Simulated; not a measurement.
# Li3PrIn2, PBE: a self-consistent calculation at fixed positions

Program: an electronic-structure code (development build), plane waves with its own PAW datasets. The cell is disordered. It was generated, and needn't be a real material.

## Input

Lengths are in Å, energies in eV and positions fractional. Keys for the starting density, mixing and convergence are left out.

```yaml
crystal:
  lattice:
    - [4.747315, 0.37687, 0.624356]
    - [0.220785, 5.315546, -0.260644]
    - [0.495116, 0.396698, 5.251303]
  atoms:
    - { symbol: Li, position: [0.507369, 0.276668, 0.64687] }
    - { symbol: Li, position: [0.971747, 0.107692, 0.760989] }
    - { symbol: Li, position: [0.761389, 0.527, 0.980762] }
    - { symbol: Pr, position: [0.216973, 0.229264, 0.211488] }
    - { symbol: In, position: [0.411836, 0.709382, 0.40999] }
    - { symbol: In, position: [0.252307, 0.727553, 0.933061] }
kpoints:
  mp_grid: { grid: [4, 4, 4], shift: [0.0, 0.5, 0.5] }
magnetization:
  spin_polarized: false
scf:
  occupations: { method: fermi_dirac }
  lower_state_search: "off"
hamiltonian:
  pseudopotentials: { kind: paw }
  xc: pbe
basis:
  ecutwfc: 420
```

## Result

- Free energy: -18742.2215 eV per cell, -3123.7036 eV per atom (its zero depends on the PAW datasets)
- Energy extrapolated to zero smearing: -18741.9499 eV per cell
- Valence electrons: 48
- k-points at the start of the run: 32
- Spin: not polarised

Electrons near each atom are the smooth valence density's integral over a sphere (radii in Å: Li 1.40, Pr 1.40, In 1.40). The spheres may overlap, only waves up to 11 Å⁻¹ are summed, and the values aren't ionic charges.

| Atom | Electrons |
|---|---|
| Li 1 | 2.81 |
| Li 2 | 2.79 |
| Li 3 | 2.89 |
| Pr 4 | 10.53 |
| In 5 | 11.62 |
| In 6 | 11.72 |

Long-wave Fourier components of the smooth valence density, as its integral over the cell times exp(-iG·r), in electrons:

| h k l | d, Å | Re | Im |
|---|---|---|---|
| 0 1 0 | 5.292 | -3.91 | 7.89 |
| 0 0 1 | 5.151 | 4.17 | -5.85 |
| 1 0 0 | 4.649 | -6.85 | -21.2 |
| 1 0 1 | 3.919 | 1.78 | -0.98 |
| 0 1 1 | 3.700 | -3.72 | 1.35 |
| 1 1 0 | 3.698 | 10.3 | -8.31 |
| 0 1 -1 | 3.683 | 2.25 | -0.32 |
| 1 -1 0 | 3.318 | -2.40 | 7.06 |
| 1 1 1 | 3.304 | -5.35 | 9.98 |
| 1 0 -1 | 3.119 | 12.4 | -5.94 |
| 1 -1 1 | 3.015 | 0.64 | -11.4 |
| 1 1 -1 | 2.774 | 5.29 | -4.69 |
| 0 2 0 | 2.646 | -16.0 | -7.77 |
| 1 -1 -1 | 2.608 | -6.62 | -0.08 |

This state isn't known to be the ground state.
